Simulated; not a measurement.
# Mg2B2Tm, PBE: a self-consistent calculation at fixed positions

Program: an electronic-structure code (development build), plane waves with its own PAW datasets. The cell is a known structure type with other elements put in, then strained and with its atoms displaced. It was generated, and needn't be a real material.

## Input

Lengths are in Å, energies in eV and positions fractional. Keys for the starting density, mixing and convergence are left out.

```yaml
crystal:
  lattice:
    - [0.000214, 3.540015, 0.050338]
    - [3.611915, 0.000214, -0.030914]
    - [1.847239, 1.703069, -4.836885]
  atoms:
    - { symbol: Mg, position: [0.698075, 0.273118, 0.542265] }
    - { symbol: Mg, position: [0.255019, 0.754972, 0.48567] }
    - { symbol: B, position: [0.364176, 0.378301, 0.284483] }
    - { symbol: B, position: [0.665382, 0.631198, 0.749039] }
    - { symbol: Tm, position: [0.984601, 0.988046, 0.000807] }
kpoints:
  mp_grid: { grid: [5, 5, 4], shift: [0.5, 0.5, 0.5] }
magnetization:
  spin_polarized: true
scf:
  occupations: { method: gaussian, width: 0.0101 }
hamiltonian:
  pseudopotentials: { kind: paw }
  xc: pbe
basis:
  ecutwfc: 420
```

## Result

- Free energy: -17066.0937 eV per cell, -3413.2187 eV per atom (its zero depends on the PAW datasets)
- Energy extrapolated to zero smearing: -17066.0934 eV per cell
- Valence electrons: 49
- k-points at the start of the run: 50
- Spin: collinear
- Total spin moment of the cell: about 1.4 μB

Electrons near each atom are the smooth valence density's integral over a sphere (radii in Å: Mg 1.40, B 1.15, Tm 1.40). The spheres may overlap, only waves up to 11 Å⁻¹ are summed, and the values aren't ionic charges. The spin moments are the program's own, from other spheres that don't overlap.

| Atom | Electrons | Spin moment, μB |
|---|---|---|
| Mg 1 | 10.14 | 0.00 |
| Mg 2 | 10.13 | 0.00 |
| B 3 | 2.86 | -0.02 |
| B 4 | 2.84 | -0.02 |
| Tm 5 | 20.95 | 1.47 |

Long-wave Fourier components of the smooth valence density, as its integral over the cell times exp(-iG·r), in electrons:

| h k l | d, Å | Re | Im |
|---|---|---|---|
| 0 0 1 | 4.845 | 2.10 | 1.44 |
| 0 1 1 | 3.403 | 18.1 | 0.87 |
| 0 1 0 | 3.365 | 13.4 | 1.41 |
| 1 0 0 | 3.355 | 12.0 | 1.43 |
| 1 0 1 | 3.295 | 14.1 | 2.05 |
| 1 1 1 | 2.528 | 2.66 | 2.22 |
| 1 -1 0 | 2.527 | 3.57 | -2.82 |
| 0 1 2 | 2.428 | 10.3 | 1.82 |
| 0 0 2 | 2.422 | 23.7 | -1.85 |
| 1 0 -1 | 2.420 | 19.7 | 2.42 |
| 0 1 -1 | 2.387 | 13.4 | 1.20 |
| 1 0 2 | 2.353 | 16.8 | 0.62 |
| 1 -1 -1 | 2.271 | 23.2 | 3.93 |
| 1 1 0 | 2.249 | 24.6 | 2.94 |

This state isn't known to be the ground state. An open f shell has many self-consistent states, and a run often ends in a higher one.
